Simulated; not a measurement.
# C2SnH8, r2SCAN: a self-consistent calculation at fixed positions

Program: an electronic-structure code (development build), plane waves with its own PAW datasets. The system is an isolated atom, molecule or cluster in a periodic box.

## Input

Lengths are in Å, energies in eV and positions fractional. Keys for the starting density, mixing and convergence are left out.

```yaml
crystal:
  lattice:
    - [14.126496, 0.0, 0.0]
    - [0.0, 12.844596, 0.0]
    - [0.0, 0.0, 13.37118]
  atoms:
    - { symbol: C, position: [0.628713139, 0.527718495, 0.442762184] }
    - { symbol: C, position: [0.523193796, 0.547649836, 0.41699744] }
    - { symbol: Sn, position: [0.432908787, 0.500635765, 0.549546385] }
    - { symbol: H, position: [0.67037919, 0.559919522, 0.381020798] }
    - { symbol: H, position: [0.638933166, 0.446573864, 0.446042782] }
    - { symbol: H, position: [0.659085058, 0.561598457, 0.506525656] }
    - { symbol: H, position: [0.512854525, 0.637482784, 0.419248485] }
    - { symbol: H, position: [0.499363546, 0.519670506, 0.348240546] }
    - { symbol: H, position: [0.32962081, 0.550611094, 0.533247837] }
    - { symbol: H, position: [0.440196385, 0.362517216, 0.534914489] }
    - { symbol: H, position: [0.495002357, 0.522971908, 0.651759454] }
kpoints:
  mp_grid: { grid: [1, 1, 1], shift: [0.0, 0.0, 0.0] }
magnetization:
  spin_polarized: false
scf:
  occupations: { method: gaussian, width: 0.1995 }
  lower_state_search: "off"
hamiltonian:
  pseudopotentials: { kind: paw }
  xc: r2scan
basis:
  ecutwfc: 500
```

## Result

- Free energy: -6668.6536 eV per cell, -606.2412 eV per atom (its zero depends on the PAW datasets)
- Energy extrapolated to zero smearing: -6668.6536 eV per cell
- Valence electrons: 30
- k-points at the start of the run: 1
- Spin: not polarised

Electrons near each atom are the smooth valence density's integral over a sphere (radii in Å: C 1.06, Sn 1.40, H 0.66). The spheres may overlap, only waves up to 11 Å⁻¹ are summed, and the values aren't ionic charges.

| Atom | Electrons |
|---|---|
| C 1 | 4.68 |
| C 2 | 4.34 |
| Sn 3 | 12.61 |
| H 4 | 0.88 |
| H 5 | 0.93 |
| H 6 | 0.93 |
| H 7 | 0.81 |
| H 8 | 0.93 |
| H 9 | 0.71 |
| H 10 | 0.64 |
| H 11 | 0.69 |

Long-wave Fourier components of the smooth valence density, as its integral over the cell times exp(-iG·r), in electrons:

| h k l | d, Å | Re | Im |
|---|---|---|---|
| 1 0 0 | 14.127 | -24.9 | -0.90 |
| 0 0 1 | 13.371 | -26.4 | -0.18 |
| 0 1 0 | 12.845 | -27.9 | 2.79 |
| 1 0 1 | 9.711 | 25.8 | 0.87 |
| 1 0 -1 | 9.711 | 17.9 | 1.28 |
| 1 1 0 | 9.504 | 22.1 | -1.27 |
| 1 -1 0 | 9.504 | 24.2 | 3.06 |
| 0 1 1 | 9.263 | 25.9 | -2.28 |
| 0 1 -1 | 9.263 | 23.2 | -2.23 |
| 1 1 1 | 7.746 | -24.3 | 1.43 |
| 1 1 -1 | 7.746 | -14.4 | -0.10 |
| 1 -1 1 | 7.746 | -23.8 | -2.77 |
| 1 -1 -1 | 7.746 | -18.6 | -2.76 |
| 2 0 0 | 7.063 | 13.5 | 3.39 |

This state isn't known to be the ground state.
